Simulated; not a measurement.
# LaNiO3, a composed functional: a self-consistent calculation at fixed positions

Program: an electronic-structure code (development build), plane waves with its own PAW datasets. The cell is a known structure type with other elements put in, at an estimated volume. It was generated, and needn't be a real material.

## Input

Lengths are in Å, energies in eV and positions fractional. Keys for the starting density, mixing and convergence are left out.

```yaml
crystal:
  lattice:
    - [3.75286432, 0.0, 0.0]
    - [0.0, 3.75286432, 0.0]
    - [0.0, 0.0, 3.75286432]
  atoms:
    - { symbol: La, position: [0.5, 0.5, 0.5] }
    - { symbol: Ni, position: [0.0, 0.0, 0.0] }
    - { symbol: O, position: [0.5, 0.0, 0.0] }
    - { symbol: O, position: [0.0, 0.5, 0.0] }
    - { symbol: O, position: [0.0, 0.0, 0.5] }
kpoints:
  mp_grid: { grid: [5, 5, 5], shift: [0.0, 0.0, 0.0] }
magnetization:
  spin_polarized: false
scf:
  occupations: { method: fermi_dirac }
  lower_state_search: "off"
hamiltonian:
  pseudopotentials: { kind: paw }
  xc:
    exchange: { pbe: { weight: 1.0, kappa: 0.948, mu: 0.1671 } }
    correlation: pbe
basis:
  ecutwfc: 420
```

## Result

- Free energy: -13711.7012 eV per cell, -2742.3402 eV per atom (its zero depends on the PAW datasets)
- Energy extrapolated to zero smearing: -13711.6896 eV per cell
- Valence electrons: 47
- k-points at the start of the run: 10
- Spin: not polarised

Electrons near each atom are the smooth valence density's integral over a sphere (radii in Å: La 1.40, Ni 1.38, O 0.95). The spheres may overlap, only waves up to 11 Å⁻¹ are summed, and the values aren't ionic charges.

| Atom | Electrons |
|---|---|
| La 1 | 8.20 |
| Ni 2 | 19.20 |
| O 3 | 5.71 |
| O 4 | 5.71 |
| O 5 | 5.71 |

Long-wave Fourier components of the smooth valence density, as its integral over the cell times exp(-iG·r), in electrons:

| h k l | d, Å | Re | Im |
|---|---|---|---|
| 0 0 1 | 3.753 | 14.2 | 0.00 |
| 0 1 0 | 3.753 | 14.2 | 0.00 |
| 1 0 0 | 3.753 | 14.2 | 0.00 |
| 0 1 1 | 2.654 | 11.7 | 0.00 |
| 0 1 -1 | 2.654 | 11.7 | 0.00 |
| 1 0 1 | 2.654 | 11.7 | 0.00 |
| 1 0 -1 | 2.654 | 11.7 | 0.00 |
| 1 1 0 | 2.654 | 11.7 | 0.00 |
| 1 -1 0 | 2.654 | 11.7 | 0.00 |
| 1 1 1 | 2.167 | -0.82 | 0.00 |
| 1 1 -1 | 2.167 | -0.82 | 0.00 |
| 1 -1 1 | 2.167 | -0.82 | 0.00 |
| 1 -1 -1 | 2.167 | -0.82 | 0.00 |
| 0 0 2 | 1.876 | 19.1 | 0.00 |

This state isn't known to be the ground state.
